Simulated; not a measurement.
# Cd2Se, r2SCAN: a self-consistent calculation at fixed positions

Program: an electronic-structure code (development build), plane waves with its own PAW datasets. The cell is a crystal's, with a point defect. It was generated, and needn't be a real material.

## Input

Lengths are in Å, energies in eV and positions fractional. Keys for the starting density, mixing and convergence are left out.

```yaml
crystal:
  lattice:
    - [4.255713, 0.043715, 0.072564]
    - [-2.089998, 3.703618, 0.015981]
    - [0.118464, 0.098522, 6.820106]
  atoms:
    - { symbol: Cd, position: [0.317619, 0.660462, 0.995625] }
    - { symbol: Cd, position: [0.668043, 0.352117, 0.499461] }
    - { symbol: Se, position: [0.342777, 0.678847, 0.386374] }
kpoints:
  mp_grid: { grid: [5, 5, 3], shift: [0.0, 0.5, 0.0] }
magnetization:
  spin_polarized: false
scf:
  occupations: { method: fermi_dirac, width: 0.0605 }
  lower_state_search: "off"
hamiltonian:
  pseudopotentials: { kind: paw }
  xc: r2scan
basis:
  ecutwfc: 500
```

## Result

- Free energy: -22014.4475 eV per cell, -7338.1492 eV per atom (its zero depends on the PAW datasets)
- Energy extrapolated to zero smearing: -22014.4427 eV per cell
- Valence electrons: 56
- k-points at the start of the run: 38
- Spin: not polarised

Electrons near each atom are the smooth valence density's integral over a sphere (radii in Å: Cd 1.40, Se 1.40). The spheres may overlap, only waves up to 11 Å⁻¹ are summed, and the values aren't ionic charges.

| Atom | Electrons |
|---|---|
| Cd 1 | 18.60 |
| Cd 2 | 18.69 |
| Se 3 | 15.15 |

Long-wave Fourier components of the smooth valence density, as its integral over the cell times exp(-iG·r), in electrons:

| h k l | d, Å | Re | Im |
|---|---|---|---|
| 0 0 1 | 6.815 | -11.0 | -9.13 |
| 1 0 0 | 3.725 | -20.5 | -11.0 |
| 0 1 0 | 3.724 | -22.5 | 11.9 |
| 1 -1 0 | 3.662 | -20.7 | 9.37 |
| 0 0 2 | 3.408 | 30.7 | 12.7 |
| 1 0 1 | 3.331 | 0.07 | -14.1 |
| 0 1 1 | 3.307 | 11.1 | 18.7 |
| 1 -1 1 | 3.247 | 8.38 | 20.9 |
| 0 1 -1 | 3.230 | -1.71 | 12.3 |
| 1 0 -1 | 3.210 | 11.6 | -21.8 |
| 1 -1 -1 | 3.205 | -3.66 | 13.5 |
| 1 0 2 | 2.571 | -3.07 | -7.22 |
| 0 1 2 | 2.550 | -23.2 | -2.85 |
| 1 -1 2 | 2.514 | -20.5 | -5.13 |

This state isn't known to be the ground state.
